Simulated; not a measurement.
# Ga4H4Ge4Ca4, PBE: a self-consistent calculation at fixed positions

Program: an electronic-structure code (development build), plane waves with its own PAW datasets. The cell is strained, with displaced atoms. It was generated, and needn't be a real material.

## Input

Lengths are in Å, energies in eV and positions fractional. Keys for the starting density, mixing and convergence are left out.

```yaml
crystal:
  lattice:
    - [6.171223, 3.54891, 0.00099]
    - [-4.132811, 7.130145, -0.00568]
    - [0.002214, -0.002513, 4.759626]
  atoms:
    - { symbol: Ga, position: [0.341829, 0.502393, 0.535855] }
    - { symbol: Ga, position: [0.336997, 0.001895, 0.565726] }
    - { symbol: Ga, position: [0.834188, 0.253416, 0.569565] }
    - { symbol: Ga, position: [0.835112, 0.760605, 0.557914] }
    - { symbol: H, position: [0.329583, 0.503253, 0.931642] }
    - { symbol: H, position: [0.339469, 0.005633, 0.943804] }
    - { symbol: H, position: [0.844408, 0.235871, 0.925715] }
    - { symbol: H, position: [0.805578, 0.746127, 0.919027] }
    - { symbol: Ge, position: [0.177271, 0.235805, 0.425575] }
    - { symbol: Ge, position: [0.174698, 0.750723, 0.420006] }
    - { symbol: Ge, position: [0.665438, 0.012166, 0.420133] }
    - { symbol: Ge, position: [0.665795, 0.501905, 0.423617] }
    - { symbol: Ca, position: [0.998632, 0.000882, 0.991209] }
    - { symbol: Ca, position: [0.993031, 0.502846, 0.009279] }
    - { symbol: Ca, position: [0.503643, 0.749743, 0.991062] }
    - { symbol: Ca, position: [0.489806, 0.231387, 0.995314] }
kpoints:
  mp_grid: { grid: [3, 3, 4], shift: [0.0, 0.5, 0.0] }
magnetization:
  spin_polarized: false
scf:
  occupations: { method: fermi_dirac }
  lower_state_search: "off"
hamiltonian:
  pseudopotentials: { kind: paw }
  xc: pbe
basis:
  ecutwfc: 420
```

## Result

- Free energy: -39649.3990 eV per cell, -2478.0874 eV per atom (its zero depends on the PAW datasets)
- Energy extrapolated to zero smearing: -39649.3963 eV per cell
- Valence electrons: 152
- k-points at the start of the run: 19
- Spin: not polarised

Electrons near each atom are the smooth valence density's integral over a sphere (radii in Å: Ga 1.40, H 0.66, Ge 1.40, Ca 1.40). The spheres may overlap, only waves up to 11 Å⁻¹ are summed, and the values aren't ionic charges.

| Atom | Electrons |
|---|---|
| Ga 1 | 12.20 |
| Ga 2 | 12.31 |
| Ga 3 | 12.26 |
| Ga 4 | 12.22 |
| H 5 | 0.64 |
| H 6 | 0.67 |
| H 7 | 0.68 |
| H 8 | 0.68 |
| Ge 9 | 13.10 |
| Ge 10 | 13.06 |
| Ge 11 | 13.11 |
| Ge 12 | 13.08 |
| Ca 13 | 8.48 |
| Ca 14 | 8.42 |
| Ca 15 | 8.48 |
| Ca 16 | 8.46 |

Long-wave Fourier components of the smooth valence density, as its integral over the cell times exp(-iG·r), in electrons:

| h k l | d, Å | Re | Im |
|---|---|---|---|
| 0 1 0 | 8.241 | 2.86 | -0.63 |
| 1 0 0 | 7.119 | -2.21 | -0.30 |
| 1 -1 0 | 5.396 | 0.26 | -1.56 |
| 1 1 0 | 5.378 | 0.05 | -0.63 |
| 0 0 1 | 4.760 | -49.7 | -4.79 |
| 0 1 -1 | 4.124 | -0.27 | -1.55 |
| 0 2 0 | 4.121 | 0.34 | -4.92 |
| 0 1 1 | 4.119 | 0.79 | 2.68 |
| 1 0 1 | 3.957 | -0.08 | 1.54 |
| 1 0 -1 | 3.956 | 3.51 | 0.10 |
| 1 -2 0 | 3.572 | -15.2 | -1.10 |
| 1 -1 1 | 3.571 | -1.05 | 0.57 |
| 1 -1 -1 | 3.568 | -1.25 | 0.71 |
| 1 1 -1 | 3.566 | -4.76 | -0.46 |

This state isn't known to be the ground state.
